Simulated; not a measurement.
# Zr6Al2Fe, a composed functional: a self-consistent calculation at fixed positions

Program: an electronic-structure code (development build), plane waves with its own PAW datasets. The cell is strained, with displaced atoms. It was generated, and needn't be a real material.

## Input

Lengths are in Å, energies in eV and positions fractional. Keys for the starting density, mixing and convergence are left out.

```yaml
crystal:
  lattice:
    - [7.784616, -0.159922, 0.015683]
    - [-4.030805, 6.780947, -0.010139]
    - [0.006653, -0.001125, 3.214677]
  atoms:
    - { symbol: Zr, position: [0.251597, 0.002472, 0.434512] }
    - { symbol: Zr, position: [0.763293, 0.744232, 0.413041] }
    - { symbol: Zr, position: [0.986163, 0.221132, 0.549911] }
    - { symbol: Al, position: [0.296778, 0.659169, 0.521464] }
    - { symbol: Al, position: [0.664137, 0.345763, 0.456227] }
    - { symbol: Fe, position: [0.009579, 0.007719, 0.005087] }
    - { symbol: Zr, position: [0.601943, 0.997915, 0.026987] }
    - { symbol: Zr, position: [0.411962, 0.378167, 0.00492] }
    - { symbol: Zr, position: [0.98303, 0.595981, 0.939275] }
kpoints:
  mp_grid: { grid: [2, 2, 3], shift: [0, 0, 0] }
magnetization:
  spin_polarized: false
scf:
  occupations: { method: gaussian, width: 0.2428 }
hamiltonian:
  pseudopotentials: { kind: paw }
  xc:
    exchange: hjs_pbesol
    correlation: pbesol
    exx: { coeff: 0.197, omega: 0.161 }
basis:
  ecutwfc: 420
```

## Result

The hybrid ran on the mesh above. Its free energy and density were then corrected to a 3×3×6 mesh, by adding the change that a PBEsol run showed between the two meshes.

- Free energy: -30365.5610 eV per cell, -3373.9512 eV per atom (its zero depends on the PAW datasets)
- Valence electrons: 94
- k-points at the start of the run: 8
- Spin: not polarised

Electrons near each atom are the smooth valence density's integral over a sphere (radii in Å: Zr 1.40, Al 1.40, Fe 1.40). The spheres may overlap, only waves up to 11 Å⁻¹ are summed, and the values aren't ionic charges.

| Atom | Electrons |
|---|---|
| Zr 1 | 10.32 |
| Zr 2 | 10.30 |
| Zr 3 | 10.32 |
| Al 4 | 2.25 |
| Al 5 | 2.55 |
| Fe 6 | 16.62 |
| Zr 7 | 10.07 |
| Zr 8 | 10.16 |
| Zr 9 | 10.22 |

Long-wave Fourier components of the smooth valence density, as its integral over the cell times exp(-iG·r), in electrons:

| h k l | d, Å | Re | Im |
|---|---|---|---|
| 1 -1 0 | 6.851 | 17.9 | -4.48 |
| 0 1 0 | 6.697 | 18.6 | -1.85 |
| 1 0 0 | 6.610 | 17.3 | 1.58 |
| 1 -2 0 | 3.943 | -1.34 | 6.45 |
| 2 -1 0 | 3.890 | -1.13 | -0.63 |
| 1 1 0 | 3.805 | -1.46 | -0.24 |
| 2 -2 0 | 3.425 | 13.7 | -3.60 |
| 0 2 0 | 3.348 | 14.6 | -3.71 |
| 2 0 0 | 3.305 | 15.8 | 1.64 |
| 0 0 1 | 3.215 | 11.5 | -3.30 |
| 1 -1 1 | 2.914 | 0.97 | -5.03 |
| 1 -1 -1 | 2.906 | 6.35 | 3.30 |
| 0 1 -1 | 2.899 | -0.05 | 3.83 |
| 0 1 1 | 2.897 | 6.13 | -5.62 |

This state isn't known to be the ground state.
